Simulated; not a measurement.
# Bi2O3Br3Li3, PBE: a self-consistent calculation at fixed positions

Program: an electronic-structure code (development build), plane waves with its own PAW datasets. The cell is a stack of two films. It was generated, and needn't be a real material.

## Input

Lengths are in Å, energies in eV and positions fractional. Keys for the starting density, mixing and convergence are left out.

```yaml
crystal:
  lattice:
    - [3.964452, -0.006503, 0.017472]
    - [0.006503, -3.936801, -0.000292]
    - [0.054556, 0.000911, 12.376835]
  atoms:
    - { symbol: Bi, position: [0.641455, 0.248821, 0.147621] }
    - { symbol: Bi, position: [0.124539, 0.707371, 0.587676] }
    - { symbol: O, position: [0.125007, 0.208414, 0.048057] }
    - { symbol: O, position: [0.668021, 0.713243, 0.049433] }
    - { symbol: Br, position: [0.617062, 0.226047, 0.456364] }
    - { symbol: Br, position: [0.169781, 0.704433, 0.272619] }
    - { symbol: Li, position: [0.625121, 0.099007, 0.907593] }
    - { symbol: Li, position: [0.111285, 0.598036, 0.912607] }
    - { symbol: Li, position: [0.620419, 0.61288, 0.737333] }
    - { symbol: Br, position: [0.140514, 0.109747, 0.746782] }
    - { symbol: O, position: [0.589213, 0.608331, 0.918419] }
kpoints:
  mp_grid: { grid: [5, 5, 2], shift: [0.5, 0.5, 0.0] }
magnetization:
  spin_polarized: false
scf:
  occupations: { method: cold, width: 0.0258 }
  lower_state_search: "off"
hamiltonian:
  pseudopotentials: { kind: paw }
  xc: pbe
basis:
  ecutwfc: 420
```

## Result

- Free energy: -35458.4398 eV per cell, -3223.4945 eV per atom (its zero depends on the PAW datasets)
- Energy extrapolated to zero smearing: -35458.4393 eV per cell
- Valence electrons: 78
- k-points at the start of the run: 26
- Spin: not polarised

Electrons near each atom are the smooth valence density's integral over a sphere (radii in Å: Bi 1.40, O 0.95, Br 1.40, Li 1.40). The spheres may overlap, only waves up to 11 Å⁻¹ are summed, and the values aren't ionic charges.

| Atom | Electrons |
|---|---|
| Bi 1 | 12.64 |
| Bi 2 | 12.79 |
| O 3 | 5.54 |
| O 4 | 5.49 |
| Br 5 | 5.98 |
| Br 6 | 6.06 |
| Li 7 | 3.13 |
| Li 8 | 3.17 |
| Li 9 | 2.84 |
| Br 10 | 6.24 |
| O 11 | 5.57 |

Long-wave Fourier components of the smooth valence density, as its integral over the cell times exp(-iG·r), in electrons:

| h k l | d, Å | Re | Im |
|---|---|---|---|
| 0 0 1 | 12.377 | 9.95 | -0.59 |
| 0 0 2 | 6.188 | 7.89 | -16.3 |
| 0 0 3 | 4.125 | -3.01 | 2.38 |
| 1 0 0 | 3.964 | -2.13 | 1.47 |
| 0 1 0 | 3.937 | -5.39 | 1.65 |
| 1 0 1 | 3.785 | -1.95 | 16.8 |
| 1 0 -1 | 3.766 | -16.1 | 5.12 |
| 0 1 -1 | 3.752 | 8.81 | -6.88 |
| 0 1 1 | 3.751 | -11.5 | -8.82 |
| 1 0 2 | 3.352 | -2.30 | -1.68 |
| 1 0 -2 | 3.325 | -0.01 | 8.10 |
| 0 1 -2 | 3.322 | -0.34 | 3.60 |
| 0 1 2 | 3.321 | -4.89 | 1.49 |
| 0 0 4 | 3.094 | -4.45 | -1.90 |

This state isn't known to be the ground state.
